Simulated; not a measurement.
# Al6Ni4La2, LDA: a self-consistent calculation at fixed positions

Program: an electronic-structure code (development build), plane waves with its own PAW datasets. The cell is a slab in vacuum. It was generated, and needn't be a real material.

## Input

Lengths are in Å, energies in eV and positions fractional. Keys for the starting density, mixing and convergence are left out.

```yaml
crystal:
  lattice:
    - [6.532045, 0.0, 0.0]
    - [1.638559, -6.298928, 0.0]
    - [0.0, 0.0, 21.01101638]
  atoms:
    - { symbol: Al, position: [0.917386, 0.473668, 0.59170379] }
    - { symbol: Al, position: [0.090647, 0.537854, 0.46772161] }
    - { symbol: Al, position: [0.463863, 0.919063, 0.47179899] }
    - { symbol: Al, position: [0.51755, 0.08374, 0.59545032] }
    - { symbol: Ni, position: [0.200051, 0.202789, 0.40640404], spin: 2.0 }
    - { symbol: Ni, position: [0.794365, 0.803467, 0.52876897], spin: 2.0 }
    - { symbol: Ni, position: [0.790757, 0.800816, 0.40454968], spin: 2.0 }
    - { symbol: Ni, position: [0.199516, 0.189763, 0.5319113], spin: 2.0 }
    - { symbol: Al, position: [0.949572, 0.052762, 0.59351876] }
    - { symbol: Al, position: [0.055061, 0.938894, 0.4705] }
    - { symbol: La, position: [0.343326, 0.647199, 0.59032365] }
    - { symbol: La, position: [0.650518, 0.344743, 0.46578296] }
kpoints:
  mp_grid: { grid: [3, 3, 1], shift: [0.0, 0.0, 0.0] }
magnetization:
  spin_polarized: true
scf:
  occupations: { method: fermi_dirac }
hamiltonian:
  pseudopotentials: { kind: paw }
  xc: lda
efield:
  axis: 3
  dipole_correction: true
basis:
  ecutwfc: 420
```

## Result

- Free energy: -38318.9668 eV per cell, -3193.2472 eV per atom (its zero depends on the PAW datasets)
- Energy extrapolated to zero smearing: -38318.7438 eV per cell
- Valence electrons: 112
- k-points at the start of the run: 5
- Spin: collinear, with every site's spin moment under 0.01 μB

Electrons near each atom are the smooth valence density's integral over a sphere (radii in Å: Al 1.40, Ni 1.38, La 1.40). The spheres may overlap, only waves up to 11 Å⁻¹ are summed, and the values aren't ionic charges.

| Atom | Electrons |
|---|---|
| Al 1 | 1.97 |
| Al 2 | 2.15 |
| Al 3 | 2.21 |
| Al 4 | 1.95 |
| Ni 5 | 17.33 |
| Ni 6 | 17.77 |
| Ni 7 | 17.32 |
| Ni 8 | 17.80 |
| Al 9 | 2.07 |
| Al 10 | 2.31 |
| La 11 | 8.21 |
| La 12 | 8.14 |

Long-wave Fourier components of the smooth valence density, as its integral over the cell times exp(-iG·r), in electrons:

| h k l | d, Å | Re | Im |
|---|---|---|---|
| 0 0 1 | 21.011 | -100 | -6.58 |
| 0 0 2 | 10.505 | 69.5 | 10.2 |
| 0 0 3 | 7.004 | -32.1 | -8.24 |
| 1 0 0 | 6.322 | 13.3 | -0.16 |
| 0 1 0 | 6.299 | 15.8 | 0.14 |
| 1 0 1 | 6.054 | -7.91 | -4.60 |
| 1 0 -1 | 6.054 | -16.1 | 3.82 |
| 0 1 1 | 6.034 | -17.3 | -3.92 |
| 0 1 -1 | 6.034 | -11.3 | 4.79 |
| 1 0 2 | 5.417 | 1.60 | 7.99 |
| 1 0 -2 | 5.417 | 15.3 | -4.34 |
| 0 1 2 | 5.402 | 15.6 | 4.52 |
| 0 1 -2 | 5.402 | 5.22 | -8.20 |
| 0 0 4 | 5.253 | 0.66 | -0.36 |

This state isn't known to be the ground state.
